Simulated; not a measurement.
# Ba2FeO6W, BLYP: a self-consistent calculation at fixed positions

Program: an electronic-structure code (development build), plane waves with its own PAW datasets. The cell is a known structure type with other elements put in, at an estimated volume. It was generated, and needn't be a real material.

## Input

Lengths are in Å, energies in eV and positions fractional. Keys for the starting density, mixing and convergence are left out.

```yaml
crystal:
  lattice:
    - [0.0, 4.09156729, 4.09156729]
    - [4.09156729, 0.0, 4.09156729]
    - [4.09156729, 4.09156729, 0.0]
  atoms:
    - { symbol: Ba, position: [0.25, 0.25, 0.25] }
    - { symbol: Ba, position: [0.75, 0.75, 0.75] }
    - { symbol: Fe, position: [0.0, 0.0, 0.0] }
    - { symbol: O, position: [0.7375, 0.2625, 0.2625] }
    - { symbol: O, position: [0.2625, 0.7375, 0.2625] }
    - { symbol: O, position: [0.2625, 0.7375, 0.7375] }
    - { symbol: O, position: [0.7375, 0.2625, 0.7375] }
    - { symbol: O, position: [0.2625, 0.2625, 0.7375] }
    - { symbol: O, position: [0.7375, 0.7375, 0.2625] }
    - { symbol: W, position: [0.5, 0.5, 0.5] }
kpoints:
  mp_grid: { grid: [4, 4, 4], shift: [0.0, 0.0, 0.0] }
magnetization:
  spin_polarized: false
scf:
  occupations: { method: fermi_dirac, width: 0.0951 }
  lower_state_search: "off"
hamiltonian:
  pseudopotentials: { kind: paw }
  xc: blyp
basis:
  ecutwfc: 420
```

## Result

- Free energy: -30258.7925 eV per cell, -3025.8793 eV per atom (its zero depends on the PAW datasets)
- Energy extrapolated to zero smearing: -30258.7784 eV per cell
- Valence electrons: 86
- k-points at the start of the run: 8
- Spin: not polarised

Electrons near each atom are the smooth valence density's integral over a sphere (radii in Å: Ba 1.40, Fe 1.40, O 0.95, W 1.40). The spheres may overlap, only waves up to 11 Å⁻¹ are summed, and the values aren't ionic charges.

| Atom | Electrons |
|---|---|
| Ba 1 | 7.40 |
| Ba 2 | 7.40 |
| Fe 3 | 15.47 |
| O 4 | 5.72 |
| O 5 | 5.72 |
| O 6 | 5.72 |
| O 7 | 5.72 |
| O 8 | 5.72 |
| O 9 | 5.72 |
| W 10 | 13.31 |

Long-wave Fourier components of the smooth valence density, as its integral over the cell times exp(-iG·r), in electrons:

| h k l | d, Å | Re | Im |
|---|---|---|---|
| 0 0 1 | 4.724 | 0.87 | 0.00 |
| 0 1 0 | 4.724 | 0.87 | 0.00 |
| 1 0 0 | 4.724 | 0.87 | 0.00 |
| 1 1 1 | 4.724 | 0.87 | 0.00 |
| 0 1 1 | 4.092 | 22.2 | 0.00 |
| 1 0 1 | 4.092 | 22.2 | 0.00 |
| 1 1 0 | 4.092 | 22.2 | 0.00 |
| 0 1 -1 | 2.893 | 15.8 | 0.00 |
| 1 0 -1 | 2.893 | 15.8 | 0.00 |
| 1 1 2 | 2.893 | 15.8 | 0.00 |
| 1 2 1 | 2.893 | 15.8 | 0.00 |
| 1 -1 0 | 2.893 | 15.8 | 0.00 |
| 2 1 1 | 2.893 | 15.8 | 0.00 |
| 0 1 2 | 2.467 | 5.09 | 0.00 |

This state isn't known to be the ground state.
